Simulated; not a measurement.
# PdI2Cs2Br4, r2SCAN: a self-consistent calculation at fixed positions

Program: an electronic-structure code (development build), plane waves with its own PAW datasets. The cell is strained, with displaced atoms. It was generated, and needn't be a real material.

## Input

Lengths are in Å, energies in eV and positions fractional. Keys for the starting density, mixing and convergence are left out.

```yaml
crystal:
  lattice:
    - [-4.40794, 4.313049, 4.661395]
    - [4.159545, -4.331435, 4.446467]
    - [4.366297, 4.289792, -4.678575]
  atoms:
    - { symbol: Pd, position: [0.018566, 0.003204, 0.031823] }
    - { symbol: I, position: [0.35557, 0.343194, 0.005462] }
    - { symbol: I, position: [0.648074, 0.648063, 0.000927] }
    - { symbol: Cs, position: [0.785882, 0.22592, 0.500146] }
    - { symbol: Cs, position: [0.248019, 0.734061, 0.486924] }
    - { symbol: Br, position: [0.201045, 0.176429, 0.402747] }
    - { symbol: Br, position: [0.214994, 0.825427, 0.99599] }
    - { symbol: Br, position: [0.796335, 0.802054, 0.589924] }
    - { symbol: Br, position: [0.844476, 0.201253, 0.010827] }
kpoints:
  mp_grid: { grid: [3, 3, 3], shift: [0.5, 0.5, 0.5] }
magnetization:
  spin_polarized: false
scf:
  occupations: { method: fermi_dirac }
  lower_state_search: "off"
hamiltonian:
  pseudopotentials: { kind: paw }
  xc: r2scan
basis:
  ecutwfc: 500
```

## Result

- Free energy: -44594.1135 eV per cell, -4954.9015 eV per atom (its zero depends on the PAW datasets)
- Energy extrapolated to zero smearing: -44594.1127 eV per cell
- Valence electrons: 98
- k-points at the start of the run: 14
- Spin: not polarised

Electrons near each atom are the smooth valence density's integral over a sphere (radii in Å: Pd 1.40, I 1.40, Cs 1.40, Br 1.40). The spheres may overlap, only waves up to 11 Å⁻¹ are summed, and the values aren't ionic charges.

| Atom | Electrons |
|---|---|
| Pd 1 | 17.63 |
| I 2 | 15.03 |
| I 3 | 15.03 |
| Cs 4 | 6.67 |
| Cs 5 | 6.67 |
| Br 6 | 6.27 |
| Br 7 | 6.22 |
| Br 8 | 6.07 |
| Br 9 | 6.26 |

Long-wave Fourier components of the smooth valence density, as the integral over the cell of the density times exp(-iG·r), in electrons:

| h k l | d, Å | Re | Im |
|---|---|---|---|
| 1 0 -1 | 6.393 | 4.67 | 0.55 |
| 0 1 -1 | 6.264 | 5.33 | 1.74 |
| 1 0 0 | 6.237 | 7.45 | -2.60 |
| 1 -1 0 | 6.082 | 35.9 | 0.47 |
| 0 1 0 | 6.055 | 8.07 | -0.76 |
| 0 0 1 | 6.022 | 33.7 | -4.74 |
| 1 1 -1 | 4.549 | 14.4 | -0.99 |
| 1 -1 1 | 4.301 | 34.5 | -6.46 |
| 1 -1 -1 | 4.258 | 35.3 | -0.58 |
| 2 0 -1 | 3.707 | 17.2 | -0.61 |
| 1 1 -2 | 3.705 | 14.1 | 0.57 |
| 2 -1 -1 | 3.592 | -3.65 | 1.29 |
| 0 2 -1 | 3.582 | 14.8 | 4.69 |
| 2 -1 0 | 3.576 | -9.17 | 0.68 |

This state isn't known to be the ground state.
